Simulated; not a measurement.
# V2C2O6, r2SCAN: a self-consistent calculation at fixed positions

Program: an electronic-structure code (development build), plane waves with its own PAW datasets. The cell is a known structure type with other elements put in, at an estimated volume. It was generated, and needn't be a real material.

## Input

Lengths are in Å, energies in eV and positions fractional. Keys for the starting density, mixing and convergence are left out.

```yaml
crystal:
  lattice:
    - [4.71638079, 0.0, 0.0]
    - [-2.35819039, 4.08450787, 0.0]
    - [-2.35819039, 1.36150262, 5.11194835]
  atoms:
    - { symbol: V, position: [0.0, 0.0, 0.0] }
    - { symbol: V, position: [0.5, 0.5, 0.5] }
    - { symbol: C, position: [0.25, 0.75, 0.75] }
    - { symbol: C, position: [0.75, 0.25, 0.25] }
    - { symbol: O, position: [0.525, 0.75, 0.75] }
    - { symbol: O, position: [0.25, 0.025, 0.75] }
    - { symbol: O, position: [0.975, 0.475, 0.75] }
    - { symbol: O, position: [0.475, 0.25, 0.25] }
    - { symbol: O, position: [0.75, 0.975, 0.25] }
    - { symbol: O, position: [0.025, 0.525, 0.25] }
kpoints:
  mp_grid: { grid: [5, 5, 4], shift: [0.5, 0.5, 0.0] }
magnetization:
  spin_polarized: false
scf:
  occupations: { method: fermi_dirac }
  lower_state_search: "off"
hamiltonian:
  pseudopotentials: { kind: paw }
  xc: r2scan
basis:
  ecutwfc: 500
```

## Result

- Free energy: -9747.1962 eV per cell, -974.7196 eV per atom (its zero depends on the PAW datasets)
- Energy extrapolated to zero smearing: -9746.9169 eV per cell
- Valence electrons: 70
- k-points at the start of the run: 33
- Spin: not polarised

Electrons near each atom are the smooth valence density's integral over a sphere (radii in Å: V 1.40, C 1.06, O 0.95). The spheres may overlap, only waves up to 11 Å⁻¹ are summed, and the values aren't ionic charges.

| Atom | Electrons |
|---|---|
| V 1 | 12.12 |
| V 2 | 12.12 |
| C 3 | 5.83 |
| C 4 | 5.83 |
| O 5 | 5.99 |
| O 6 | 5.99 |
| O 7 | 5.99 |
| O 8 | 5.99 |
| O 9 | 5.99 |
| O 10 | 5.99 |

Long-wave Fourier components of the smooth valence density, as its integral over the cell times exp(-iG·r), in electrons:

| h k l | d, Å | Re | Im |
|---|---|---|---|
| 0 1 1 | 3.605 | 7.11 | 0.00 |
| 1 0 -1 | 3.605 | 7.11 | 0.00 |
| 1 -1 0 | 3.605 | 7.11 | 0.00 |
| 0 1 -1 | 2.795 | 25.3 | 0.00 |
| 1 0 1 | 2.795 | 25.3 | 0.00 |
| 1 -1 -2 | 2.795 | 25.3 | 0.00 |
| 0 0 2 | 2.556 | -12.2 | 0.00 |
| 1 1 0 | 2.358 | 7.24 | 0.00 |
| 1 -2 -1 | 2.358 | 7.24 | 0.00 |
| 2 -1 -1 | 2.358 | 7.24 | 0.00 |
| 1 1 -1 | 2.141 | -15.1 | 0.00 |
| 1 -2 0 | 2.141 | 15.1 | 0.00 |
| 1 1 1 | 2.141 | 15.1 | 0.00 |
| 1 -2 -2 | 2.141 | -15.1 | 0.00 |

This state isn't known to be the ground state.
